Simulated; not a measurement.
# Li2Cu2V2O8, PBE +U: a self-consistent calculation at fixed positions

Program: an electronic-structure code (development build), plane waves with its own PAW datasets. The cell is a known structure type with other elements put in, at an estimated volume. It was generated, and needn't be a real material.

## Input

Lengths are in Å, energies in eV and positions fractional. Keys for the starting density, mixing and convergence are left out.

```yaml
crystal:
  lattice:
    - [0.0, 5.89097514, 0.0]
    - [5.74190071, 0.0, 0.0]
    - [2.87095036, 2.94548757, -4.44079534]
  atoms:
    - { symbol: Li, position: [0.0, 0.0, 0.5] }
    - { symbol: Li, position: [0.0, 0.5, 0.5] }
    - { symbol: Cu, position: [0.0, 0.0, 0.0] }
    - { symbol: Cu, position: [0.5, 0.0, 0.0] }
    - { symbol: V, position: [0.636, 0.386, 0.228] }
    - { symbol: V, position: [0.364, 0.614, 0.772] }
    - { symbol: O, position: [0.2912, 0.2748, 0.4504] }
    - { symbol: O, position: [0.7584, 0.2748, 0.4504] }
    - { symbol: O, position: [0.7088, 0.7252, 0.5496] }
    - { symbol: O, position: [0.2416, 0.7252, 0.5496] }
    - { symbol: O, position: [0.2493, 0.2345, 0.0014] }
    - { symbol: O, position: [0.2493, 0.7641, 0.0014] }
    - { symbol: O, position: [0.7507, 0.2359, 0.9986] }
    - { symbol: O, position: [0.7507, 0.7655, 0.9986] }
kpoints:
  mp_grid: { grid: [4, 4, 4], shift: [0.0, 0.0, 0.0] }
magnetization:
  spin_polarized: true
scf:
  occupations: { method: fermi_dirac }
hamiltonian:
  pseudopotentials: { kind: paw }
  xc: pbe
  hubbard:
    projectors: atomic
    sites:
      - { species: Cu, l: d, u_eff: 5.76 }
      - { species: V, l: d, u_eff: 2.91 }
basis:
  ecutwfc: 420
```

## Result

- Free energy: -24020.6735 eV per cell, -1715.7624 eV per atom (its zero depends on the PAW datasets)
- Energy extrapolated to zero smearing: -24020.6713 eV per cell
- Valence electrons: 118
- k-points at the start of the run: 36 (the crystal's symmetry wasn't imposed)
- Spin: collinear
- Total spin moment of the cell: about -2.0 μB

Electrons near each atom are the smooth valence density's integral over a sphere (radii in Å: Li 1.40, Cu 1.40, V 1.40, O 0.95). The spheres may overlap, only waves up to 11 Å⁻¹ are summed, and the values aren't ionic charges. The spin moments are the program's own, from other spheres that don't overlap.

| Atom | Electrons | Spin moment, μB |
|---|---|---|
| Li 1 | 3.05 | 0.00 |
| Li 2 | 3.05 | 0.00 |
| Cu 3 | 18.77 | -0.60 |
| Cu 4 | 18.77 | -0.60 |
| V 5 | 14.20 | -0.01 |
| V 6 | 14.20 | -0.01 |
| O 7 | 5.68 | -0.02 |
| O 8 | 5.68 | -0.02 |
| O 9 | 5.68 | -0.02 |
| O 10 | 5.68 | -0.02 |
| O 11 | 5.70 | -0.14 |
| O 12 | 5.70 | -0.14 |
| O 13 | 5.70 | -0.14 |
| O 14 | 5.70 | -0.14 |

Long-wave Fourier components of the smooth valence density, as its integral over the cell times exp(-iG·r), in electrons:

| h k l | d, Å | Re | Im |
|---|---|---|---|
| 1 0 0 | 4.909 | -11.3 | 0.00 |
| 1 0 1 | 4.909 | 11.3 | 0.00 |
| 0 1 1 | 4.822 | 16.5 | 0.00 |
| 0 1 0 | 4.822 | 16.5 | 0.00 |
| 0 0 1 | 4.441 | 32.1 | 0.00 |
| 1 1 2 | 3.017 | -16.7 | 0.00 |
| 1 -1 -1 | 3.017 | 16.7 | 0.00 |
| 1 1 0 | 3.017 | 16.7 | 0.00 |
| 1 -1 1 | 3.017 | -16.7 | 0.00 |
| 2 0 1 | 2.946 | 8.63 | 0.00 |
| 0 2 1 | 2.871 | 40.7 | 0.00 |
| 1 0 2 | 2.645 | 14.1 | 0.00 |
| 1 0 -1 | 2.645 | -14.1 | 0.00 |
| 0 1 2 | 2.631 | 44.2 | 0.00 |

This state isn't known to be the ground state.
